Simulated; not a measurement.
# Cu3PbS4, HSE06: a self-consistent calculation at fixed positions

Program: an electronic-structure code (development build), plane waves with its own PAW datasets. The cell is a known structure type with other elements put in, at an estimated volume. It was generated, and needn't be a real material.

## Input

Lengths are in Å, energies in eV and positions fractional. Keys for the starting density, mixing and convergence are left out.

```yaml
crystal:
  lattice:
    - [5.584016, 0.0, 0.0]
    - [0.0, 5.584016, 0.0]
    - [0.0, 0.0, 5.584016]
  atoms:
    - { symbol: Cu, position: [0.0, 0.5, 0.5] }
    - { symbol: Cu, position: [0.5, 0.0, 0.5] }
    - { symbol: Cu, position: [0.5, 0.5, 0.0] }
    - { symbol: Pb, position: [0.5, 0.5, 0.5] }
    - { symbol: S, position: [0.2554, 0.2554, 0.2554] }
    - { symbol: S, position: [0.2554, 0.7446, 0.7446] }
    - { symbol: S, position: [0.7446, 0.7446, 0.2554] }
    - { symbol: S, position: [0.7446, 0.2554, 0.7446] }
kpoints:
  mp_grid: { grid: [2, 2, 2], shift: [0, 0, 0] }
magnetization:
  spin_polarized: false
scf:
  occupations: { method: fermi_dirac }
hamiltonian:
  pseudopotentials: { kind: paw }
  xc: hse06
total_charge: 1
basis:
  ecutwfc: 420
```

## Result

The hybrid ran on the mesh above. Its free energy and density were then corrected to a 3×3×3 mesh, by adding the change that a PBE run showed between the two meshes.

- Free energy: -35397.6151 eV per cell, -4424.7019 eV per atom (its zero depends on the PAW datasets)
- Valence electrons: 94
- k-points at the start of the run: 4
- Spin: not polarised

Electrons near each atom are the smooth valence density's integral over a sphere (radii in Å: Cu 1.40, Pb 1.40, S 1.32). The spheres may overlap, only waves up to 11 Å⁻¹ are summed, and the values aren't ionic charges.

| Atom | Electrons |
|---|---|
| Cu 1 | 18.49 |
| Cu 2 | 18.49 |
| Cu 3 | 18.49 |
| Pb 4 | 12.42 |
| S 5 | 5.30 |
| S 6 | 5.30 |
| S 7 | 5.30 |
| S 8 | 5.30 |

Long-wave Fourier components of the smooth valence density, as its integral over the cell times exp(-iG·r), in electrons:

| h k l | d, Å | Re | Im |
|---|---|---|---|
| 0 0 1 | 5.584 | -29.2 | 0.00 |
| 0 1 0 | 5.584 | -29.2 | 0.00 |
| 1 0 0 | 5.584 | -29.2 | 0.00 |
| 0 1 1 | 3.949 | -6.76 | 0.00 |
| 0 1 -1 | 3.949 | -6.76 | 0.00 |
| 1 0 1 | 3.949 | -6.76 | 0.00 |
| 1 0 -1 | 3.949 | -6.76 | 0.00 |
| 1 1 0 | 3.949 | -6.76 | 0.00 |
| 1 -1 0 | 3.949 | -6.76 | 0.00 |
| 1 1 1 | 3.224 | 37.0 | 11.6 |
| 1 1 -1 | 3.224 | 37.0 | -11.6 |
| 1 -1 1 | 3.224 | 37.0 | -11.6 |
| 1 -1 -1 | 3.224 | 37.0 | 11.6 |
| 0 0 2 | 2.792 | 40.3 | 0.00 |

This state isn't known to be the ground state.
